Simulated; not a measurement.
# S, r2SCAN: a self-consistent calculation at fixed positions

Program: an electronic-structure code (development build), plane waves with its own PAW datasets. The system is an isolated atom, molecule or cluster in a periodic box.

## Input

Lengths are in Å, energies in eV and positions fractional. Keys for the starting density, mixing and convergence are left out.

```yaml
crystal:
  lattice:
    - [9.424941, 0.0, 0.0]
    - [0.0, 9.337147, 0.0]
    - [0.0, 0.0, 10.123644]
  atoms:
    - { symbol: S, position: [0.807032, 0.632077, 0.900174] }
kpoints:
  mp_grid: { grid: [1, 1, 1], shift: [0.0, 0.0, 0.0] }
magnetization:
  spin_polarized: false
scf:
  occupations: { method: gaussian, width: 0.0349 }
  lower_state_search: "off"
hamiltonian:
  pseudopotentials: { kind: paw }
  xc: r2scan
basis:
  ecutwfc: 500
```

## Result

- Free energy: -901.3790 eV per cell, -901.3790 eV per atom (its zero depends on the PAW datasets)
- Energy extrapolated to zero smearing: -901.3521 eV per cell
- Valence electrons: 6
- k-points at the start of the run: 1
- Spin: not polarised

Electrons near each atom are the smooth valence density's integral over a sphere (radii in Å: S 1.32). The spheres may overlap, only waves up to 11 Å⁻¹ are summed, and the values aren't ionic charges.

| Atom | Electrons |
|---|---|
| S 1 | 4.69 |

Long-wave Fourier components of the smooth valence density, as its integral over the cell times exp(-iG·r), in electrons:

| h k l | d, Å | Re | Im |
|---|---|---|---|
| 0 0 1 | 10.124 | 4.48 | 3.25 |
| 1 0 0 | 9.425 | 1.92 | 5.12 |
| 0 1 0 | 9.337 | -3.68 | 4.03 |
| 1 0 1 | 6.898 | -1.34 | 4.86 |
| 1 0 -1 | 6.898 | 4.21 | 2.79 |
| 0 1 1 | 6.864 | -4.93 | 1.01 |
| 0 1 -1 | 6.864 | -0.57 | 5.00 |
| 1 1 0 | 6.633 | -4.62 | -1.86 |
| 1 -1 0 | 6.633 | 2.26 | -4.43 |
| 1 1 1 | 5.548 | -2.44 | -3.89 |
| 1 1 -1 | 5.548 | -4.46 | 1.11 |
| 1 -1 1 | 5.548 | 4.09 | -2.09 |
| 1 -1 -1 | 5.548 | -0.71 | -4.54 |
| 0 0 2 | 5.062 | 1.36 | 4.15 |

This state isn't known to be the ground state.
